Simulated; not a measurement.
# Gd3Zn11, a composed functional: a self-consistent calculation at fixed positions

Program: an electronic-structure code (development build), plane waves with its own PAW datasets. The cell matches entry 1523312 of the Crystallography Open Database, at 1.000 times its volume per atom.

## Input

Lengths are in Å, energies in eV and positions fractional. Keys for the starting density, mixing and convergence are left out.

```yaml
crystal:
  lattice:
    - [-2.21168569, 6.53204841, 4.42137121]
    - [2.21168569, -6.53204841, 4.42137121]
    - [2.21168569, 6.53204841, -4.42137121]
  atoms:
    - { symbol: Gd, position: [0.0, 0.0, 0.0] }
    - { symbol: Zn, position: [0.5, 0.5, 0.0] }
    - { symbol: Gd, position: [0.295, 0.0, 0.295] }
    - { symbol: Gd, position: [0.705, 0.0, 0.705] }
    - { symbol: Zn, position: [0.42, 0.287, 0.133] }
    - { symbol: Zn, position: [0.154, 0.287, 0.867] }
    - { symbol: Zn, position: [0.58, 0.713, 0.867] }
    - { symbol: Zn, position: [0.846, 0.713, 0.133] }
    - { symbol: Zn, position: [0.694, 0.354, 0.34] }
    - { symbol: Zn, position: [0.014, 0.354, 0.66] }
    - { symbol: Zn, position: [0.306, 0.646, 0.66] }
    - { symbol: Zn, position: [0.986, 0.646, 0.34] }
    - { symbol: Zn, position: [0.687, 0.187, 0.5] }
    - { symbol: Zn, position: [0.313, 0.813, 0.5] }
kpoints:
  mp_grid: { grid: [3, 5, 4], shift: [0.5, 0.5, 0.0] }
magnetization:
  spin_polarized: false
scf:
  occupations: { method: fermi_dirac }
  lower_state_search: "off"
hamiltonian:
  pseudopotentials: { kind: paw }
  xc: { exchange: { slater: 0.32, pbe: 0.68 }, correlation: pbe }
basis:
  ecutwfc: 420
```

## Result

- Free energy: -63849.0815 eV per cell, -4560.6487 eV per atom (its zero depends on the PAW datasets)
- Energy extrapolated to zero smearing: -63847.7570 eV per cell
- Valence electrons: 186
- k-points at the start of the run: 31
- Spin: not polarised

Electrons near each atom are the smooth valence density's integral over a sphere (radii in Å: Gd 1.40, Zn 1.40). The spheres may overlap, only waves up to 11 Å⁻¹ are summed, and the values aren't ionic charges.

| Atom | Electrons |
|---|---|
| Gd 1 | 15.82 |
| Zn 2 | 11.40 |
| Gd 3 | 15.91 |
| Gd 4 | 15.91 |
| Zn 5 | 11.36 |
| Zn 6 | 11.36 |
| Zn 7 | 11.36 |
| Zn 8 | 11.36 |
| Zn 9 | 11.44 |
| Zn 10 | 11.44 |
| Zn 11 | 11.44 |
| Zn 12 | 11.44 |
| Zn 13 | 11.29 |
| Zn 14 | 11.29 |

Long-wave Fourier components of the smooth valence density, as its integral over the cell times exp(-iG·r), in electrons:

| h k l | d, Å | Re | Im |
|---|---|---|---|
| 0 1 -1 | 7.323 | -5.05 | 0.00 |
| 1 0 0 | 7.323 | -5.05 | 0.00 |
| 1 -1 1 | 6.532 | -1.08 | 0.00 |
| 1 1 -1 | 4.421 | -9.41 | 0.00 |
| 0 0 1 | 4.190 | 1.30 | 0.00 |
| 1 -1 0 | 4.190 | 1.30 | 0.00 |
| 0 1 0 | 3.956 | 3.89 | 0.00 |
| 1 0 -1 | 3.956 | 3.89 | 0.00 |
| 2 -1 1 | 3.907 | -1.23 | 0.00 |
| 1 -2 2 | 3.907 | -1.22 | 0.00 |
| 0 2 -2 | 3.662 | -4.73 | 0.00 |
| 2 0 0 | 3.662 | -4.73 | 0.00 |
| 1 0 1 | 3.384 | 0.16 | 0.00 |
| 0 1 -2 | 3.384 | 0.15 | 0.00 |

This state isn't known to be the ground state.
